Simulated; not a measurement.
# Tb3Au4Ga4, PBE: a self-consistent calculation at fixed positions

Program: an electronic-structure code (development build), plane waves with its own PAW datasets. The cell is a crystal's, with a point defect. It was generated, and needn't be a real material.

## Input

Lengths are in Å, energies in eV and positions fractional. Keys for the starting density, mixing and convergence are left out.

```yaml
crystal:
  lattice:
    - [7.20085, 0.006252, 0.000801]
    - [0.003994, 4.597878, -0.000743]
    - [0.000887, -0.001286, 7.963075]
  atoms:
    - { symbol: Tb, position: [0.984134, 0.281121, 0.694005] }
    - { symbol: Tb, position: [0.507624, 0.757104, 0.17663] }
    - { symbol: Tb, position: [0.009003, 0.765536, 0.335142] }
    - { symbol: Au, position: [0.225089, 0.277149, 0.106595] }
    - { symbol: Au, position: [0.289034, 0.750555, 0.594007] }
    - { symbol: Au, position: [0.755833, 0.262867, 0.365103] }
    - { symbol: Au, position: [0.766282, 0.703076, 0.918763] }
    - { symbol: Ga, position: [0.337501, 0.210678, 0.457828] }
    - { symbol: Ga, position: [0.157995, 0.776017, 0.927734] }
    - { symbol: Ga, position: [0.828754, 0.259642, 0.093495] }
    - { symbol: Ga, position: [0.672972, 0.797152, 0.575323] }
kpoints:
  mp_grid: { grid: [3, 4, 3], shift: [0.5, 0.0, 0.0] }
magnetization:
  spin_polarized: false
scf:
  occupations: { method: fermi_dirac, width: 0.079 }
  lower_state_search: "off"
hamiltonian:
  pseudopotentials: { kind: paw }
  xc: pbe
basis:
  ecutwfc: 420
```

## Result

- Free energy: -97550.2463 eV per cell, -8868.2042 eV per atom (its zero depends on the PAW datasets)
- Energy extrapolated to zero smearing: -97549.2886 eV per cell
- Valence electrons: 185
- k-points at the start of the run: 19
- Spin: not polarised

Electrons near each atom are the smooth valence density's integral over a sphere (radii in Å: Tb 1.40, Au 1.40, Ga 1.40). The spheres may overlap, only waves up to 11 Å⁻¹ are summed, and the values aren't ionic charges.

| Atom | Electrons |
|---|---|
| Tb 1 | 16.83 |
| Tb 2 | 16.85 |
| Tb 3 | 16.91 |
| Au 4 | 17.82 |
| Au 5 | 17.92 |
| Au 6 | 18.07 |
| Au 7 | 17.88 |
| Ga 8 | 12.01 |
| Ga 9 | 11.89 |
| Ga 10 | 12.33 |
| Ga 11 | 11.85 |

Long-wave Fourier components of the smooth valence density, as its integral over the cell times exp(-iG·r), in electrons:

| h k l | d, Å | Re | Im |
|---|---|---|---|
| 0 0 1 | 7.963 | -5.73 | -19.0 |
| 1 0 0 | 7.201 | 18.2 | 3.07 |
| 1 0 1 | 5.342 | 10.4 | 15.0 |
| 1 0 -1 | 5.340 | 2.16 | -6.44 |
| 0 1 0 | 4.598 | -2.09 | 14.4 |
| 0 1 -1 | 3.982 | 5.74 | 5.76 |
| 0 0 2 | 3.982 | 13.9 | -13.1 |
| 0 1 1 | 3.981 | -22.6 | 1.54 |
| 1 1 0 | 3.878 | -2.53 | -21.4 |
| 1 -1 0 | 3.872 | -7.11 | 12.1 |
| 2 0 0 | 3.600 | -31.8 | 5.69 |
| 1 1 -1 | 3.487 | -19.9 | -2.82 |
| 1 1 1 | 3.487 | 1.00 | -13.3 |
| 1 0 2 | 3.485 | -31.3 | 9.36 |

This state isn't known to be the ground state.
